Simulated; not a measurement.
# Hg2In2Y2B2I2, PBE: a self-consistent calculation at fixed positions

Program: an electronic-structure code (development build), plane waves with its own PAW datasets. The cell is a stack of two films. It was generated, and needn't be a real material.

## Input

Lengths are in Å, energies in eV and positions fractional. Keys for the starting density, mixing and convergence are left out.

```yaml
crystal:
  lattice:
    - [4.080153, -0.000618, 0.041839]
    - [-1.940602, -3.588834, -0.070083]
    - [0.174111, 0.245362, 17.465213]
  atoms:
    - { symbol: Hg, position: [0.53784, 0.783575, 0.081674] }
    - { symbol: Hg, position: [0.869565, 0.44222, 0.30461] }
    - { symbol: In, position: [0.888362, 0.449988, 0.141839] }
    - { symbol: In, position: [0.180388, 0.099636, 0.356296] }
    - { symbol: "Y", position: [0.863513, 0.685857, 0.49377] }
    - { symbol: "Y", position: [0.322445, 0.431024, 0.645313] }
    - { symbol: B, position: [0.427016, 0.036716, 0.547231] }
    - { symbol: B, position: [0.72831, 0.111015, 0.590855] }
    - { symbol: I, position: [0.945633, 0.7446, 0.753251] }
    - { symbol: I, position: [0.361542, 0.470929, 0.943318] }
kpoints:
  mp_grid: { grid: [5, 5, 1], shift: [0.5, 0.5, 0.5] }
magnetization:
  spin_polarized: false
scf:
  occupations: { method: fermi_dirac }
  lower_state_search: "off"
hamiltonian:
  pseudopotentials: { kind: paw }
  xc: pbe
basis:
  ecutwfc: 420
```

## Result

- Free energy: -61855.8326 eV per cell, -6185.5833 eV per atom (its zero depends on the PAW datasets)
- Energy extrapolated to zero smearing: -61855.7624 eV per cell
- Valence electrons: 128
- k-points at the start of the run: 13
- Spin: not polarised

Electrons near each atom are the smooth valence density's integral over a sphere (radii in Å: Hg 1.40, In 1.40, Y 1.40, B 1.15, I 1.40). The spheres may overlap, only waves up to 11 Å⁻¹ are summed, and the values aren't ionic charges.

| Atom | Electrons |
|---|---|
| Hg 1 | 18.82 |
| Hg 2 | 18.87 |
| In 3 | 11.61 |
| In 4 | 11.78 |
| Y 5 | 9.04 |
| Y 6 | 9.03 |
| B 7 | 3.41 |
| B 8 | 3.36 |
| I 9 | 15.17 |
| I 10 | 15.09 |

Long-wave Fourier components of the smooth valence density, as its integral over the cell times exp(-iG·r), in electrons:

| h k l | d, Å | Re | Im |
|---|---|---|---|
| 0 0 1 | 17.457 | 4.14 | -15.1 |
| 0 0 2 | 8.729 | -3.10 | -6.00 |
| 0 0 3 | 5.819 | 19.9 | -12.7 |
| 0 0 4 | 4.364 | -6.66 | -16.8 |
| 1 0 0 | 3.589 | 9.10 | 6.62 |
| 0 1 0 | 3.588 | -28.1 | 12.1 |
| 0 1 -1 | 3.534 | 1.52 | 6.31 |
| 1 0 1 | 3.519 | -8.06 | -7.30 |
| 1 0 -1 | 3.513 | -33.0 | 2.46 |
| 1 -1 0 | 3.503 | 4.41 | -4.85 |
| 0 1 1 | 3.495 | -21.6 | 15.0 |
| 0 0 5 | 3.491 | -30.7 | 28.7 |
| 1 -1 1 | 3.456 | 0.18 | 45.2 |
| 1 -1 -1 | 3.414 | -0.05 | 3.57 |

This state isn't known to be the ground state.
